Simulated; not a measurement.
# Zn4Tb2, PBE: a self-consistent calculation at fixed positions

Program: an electronic-structure code (development build), plane waves with its own PAW datasets. The cell is a crystal's, with a point defect. It was generated, and needn't be a real material.

## Input

Lengths are in Å, energies in eV and positions fractional. Keys for the starting density, mixing and convergence are left out.

```yaml
crystal:
  lattice:
    - [-2.303662, 3.597602, 3.767541]
    - [4.571576, 0.063961, -0.081272]
    - [2.40532, 3.753284, -3.853765]
  atoms:
    - { symbol: Zn, position: [0.211379, 0.151816, 0.910547] }
    - { symbol: Tb, position: [0.621962, 0.138205, 0.311754] }
    - { symbol: Zn, position: [0.799812, 0.828374, 0.131463] }
    - { symbol: Zn, position: [0.392363, 0.835925, 0.698344] }
    - { symbol: Tb, position: [0.781465, 0.51474, 0.727845] }
    - { symbol: Zn, position: [0.213734, 0.453771, 0.287138] }
kpoints:
  mp_grid: { grid: [4, 5, 4], shift: [0.0, 0.0, 0.0] }
magnetization:
  spin_polarized: false
scf:
  occupations: { method: fermi_dirac }
  lower_state_search: "off"
hamiltonian:
  pseudopotentials: { kind: paw }
  xc: pbe
basis:
  ecutwfc: 420
```

## Result

- Free energy: -33152.9207 eV per cell, -5525.4868 eV per atom (its zero depends on the PAW datasets)
- Energy extrapolated to zero smearing: -33152.1371 eV per cell
- Valence electrons: 86
- k-points at the start of the run: 42
- Spin: not polarised

Electrons near each atom are the smooth valence density's integral over a sphere (radii in Å: Zn 1.40, Tb 1.40). The spheres may overlap, only waves up to 11 Å⁻¹ are summed, and the values aren't ionic charges.

| Atom | Electrons |
|---|---|
| Zn 1 | 11.20 |
| Tb 2 | 17.19 |
| Zn 3 | 11.38 |
| Zn 4 | 11.37 |
| Tb 5 | 16.92 |
| Zn 6 | 11.01 |

Long-wave Fourier components of the smooth valence density, as the integral over the cell of the density times exp(-iG·r), in electrons:

| h k l | d, Å | Re | Im |
|---|---|---|---|
| 0 0 1 | 5.322 | 2.09 | -1.43 |
| 1 0 0 | 5.200 | -8.35 | 9.29 |
| 1 -1 -1 | 3.969 | 0.50 | -2.68 |
| 0 1 1 | 3.928 | -4.26 | -7.75 |
| 0 1 0 | 3.846 | 1.03 | -3.12 |
| 1 -1 0 | 3.833 | -5.13 | -3.95 |
| 1 0 -1 | 3.767 | 5.40 | -4.64 |
| 1 0 1 | 3.674 | 12.7 | -1.37 |
| 1 -1 -2 | 2.779 | 17.0 | 3.99 |
| 0 1 2 | 2.745 | 34.8 | 0.45 |
| 2 -1 -1 | 2.711 | -14.9 | 0.01 |
| 1 1 1 | 2.671 | 33.9 | -0.47 |
| 0 1 -1 | 2.663 | 14.1 | 6.33 |
| 1 1 0 | 2.662 | -15.8 | -0.81 |

This state isn't known to be the ground state. Spin polarisation was switched off, and a magnetic state may lie much lower.
